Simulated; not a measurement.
# YGe2Rh2, PBE0: a self-consistent calculation at fixed positions

Program: an electronic-structure code (development build), plane waves with its own PAW datasets. The cell is strained, with displaced atoms. It was generated, and needn't be a real material.

## Input

Lengths are in Å, energies in eV and positions fractional. Keys for the starting density, mixing and convergence are left out.

```yaml
crystal:
  lattice:
    - [0.003389, 4.115767, -0.009036]
    - [4.158475, 0.003389, -0.023243]
    - [2.109843, 2.070817, -5.159492]
  atoms:
    - { symbol: "Y", position: [0.018396, 0.992631, 0.991402] }
    - { symbol: Ge, position: [0.35571, 0.366892, 0.251403] }
    - { symbol: Ge, position: [0.636291, 0.623142, 0.747964] }
    - { symbol: Rh, position: [0.746177, 0.250475, 0.502845] }
    - { symbol: Rh, position: [0.250391, 0.753934, 0.499941] }
kpoints:
  mp_grid: { grid: [3, 3, 2], shift: [0, 0, 0] }
magnetization:
  spin_polarized: false
scf:
  occupations: { method: fermi_dirac }
hamiltonian:
  pseudopotentials: { kind: paw }
  xc: pbe0
basis:
  ecutwfc: 420
```

## Result

The hybrid ran on the mesh above. Its free energy and density were then corrected to a 5×5×4 mesh, by adding the change that a PBE run showed between the two meshes.

- Free energy: -25256.2327 eV per cell, -5051.2465 eV per atom (its zero depends on the PAW datasets)
- Valence electrons: 73
- k-points at the start of the run: 10
- Spin: not polarised

Electrons near each atom are the smooth valence density's integral over a sphere (radii in Å: Y 1.40, Ge 1.40, Rh 1.40). The spheres may overlap, only waves up to 11 Å⁻¹ are summed, and the values aren't ionic charges.

| Atom | Electrons |
|---|---|
| Y 1 | 8.79 |
| Ge 2 | 13.41 |
| Ge 3 | 13.44 |
| Rh 4 | 16.55 |
| Rh 5 | 16.55 |

Long-wave Fourier components of the smooth valence density, as its integral over the cell times exp(-iG·r), in electrons:

| h k l | d, Å | Re | Im |
|---|---|---|---|
| 0 0 1 | 5.143 | -21.0 | 0.69 |
| 0 1 1 | 3.870 | -9.02 | 0.16 |
| 0 1 0 | 3.840 | -8.23 | -0.16 |
| 1 0 1 | 3.827 | -9.98 | -0.87 |
| 1 0 0 | 3.816 | -7.63 | -1.13 |
| 1 1 1 | 2.928 | 2.81 | 1.29 |
| 1 -1 0 | 2.923 | 2.86 | -1.45 |
| 0 1 2 | 2.660 | 17.0 | 1.15 |
| 1 0 2 | 2.640 | 16.1 | 0.30 |
| 0 1 -1 | 2.631 | 17.0 | 0.35 |
| 1 0 -1 | 2.629 | 18.6 | -0.42 |
| 0 0 2 | 2.571 | 4.90 | 0.06 |
| 1 1 2 | 2.556 | 24.2 | -0.12 |
| 1 -1 -1 | 2.546 | 20.9 | -0.26 |

This state isn't known to be the ground state.
